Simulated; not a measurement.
# Sc2, a composed functional: a self-consistent calculation at fixed positions

Program: an electronic-structure code (development build), plane waves with its own PAW datasets. The cell is a known structure type with other elements put in, at an estimated volume. It was generated, and needn't be a real material.

## Input

Lengths are in Å, energies in eV and positions fractional. Keys for the starting density, mixing and convergence are left out.

```yaml
crystal:
  lattice:
    - [1.599656, 2.770684, 0.0]
    - [-1.599656, 2.770684, 0.0]
    - [0.0, 0.0, 5.03248]
  atoms:
    - { symbol: Sc, position: [0.33333, 0.33334, 0.25] }
    - { symbol: Sc, position: [0.66666, 0.66667, 0.75] }
kpoints:
  mp_grid: { grid: [6, 6, 4], shift: [0.0, 0.0, 0.5] }
magnetization:
  spin_polarized: false
scf:
  occupations: { method: fermi_dirac }
  lower_state_search: "off"
hamiltonian:
  pseudopotentials: { kind: paw }
  xc:
    exchange: { pbe: { weight: 1.0, kappa: 0.532, mu: 0.2119 } }
    correlation: pbe
basis:
  ecutwfc: 420
```

## Result

- Free energy: -4259.9608 eV per cell, -2129.9804 eV per atom (its zero depends on the PAW datasets)
- Energy extrapolated to zero smearing: -4259.9034 eV per cell
- Valence electrons: 22
- k-points at the start of the run: 14
- Spin: not polarised

Electrons near each atom are the smooth valence density's integral over a sphere (radii in Å: Sc 1.40). The spheres may overlap, only waves up to 11 Å⁻¹ are summed, and the values aren't ionic charges.

| Atom | Electrons |
|---|---|
| Sc 1 | 9.60 |
| Sc 2 | 9.60 |

Long-wave Fourier components of the smooth valence density, as its integral over the cell times exp(-iG·r), in electrons:

| h k l | d, Å | Re | Im |
|---|---|---|---|
| 1 1 0 | 2.771 | -5.85 | 0.00 |
| 0 1 0 | 2.771 | -5.85 | 0.00 |
| 1 0 0 | 2.771 | -5.85 | 0.00 |
| 0 0 2 | 2.516 | -10.7 | 0.00 |
| 0 1 1 | 2.427 | -8.91 | 0.00 |
| 0 1 -1 | 2.427 | 8.91 | 0.00 |
| 1 1 1 | 2.427 | 8.91 | 0.00 |
| 1 1 -1 | 2.427 | -8.91 | 0.00 |
| 1 0 1 | 2.427 | -8.91 | 0.00 |
| 1 0 -1 | 2.427 | 8.91 | 0.00 |
| 0 1 2 | 1.863 | 3.77 | 0.00 |
| 0 1 -2 | 1.863 | 3.77 | 0.00 |
| 1 1 2 | 1.863 | 3.77 | 0.00 |
| 1 1 -2 | 1.863 | 3.77 | 0.00 |

This state isn't known to be the ground state.
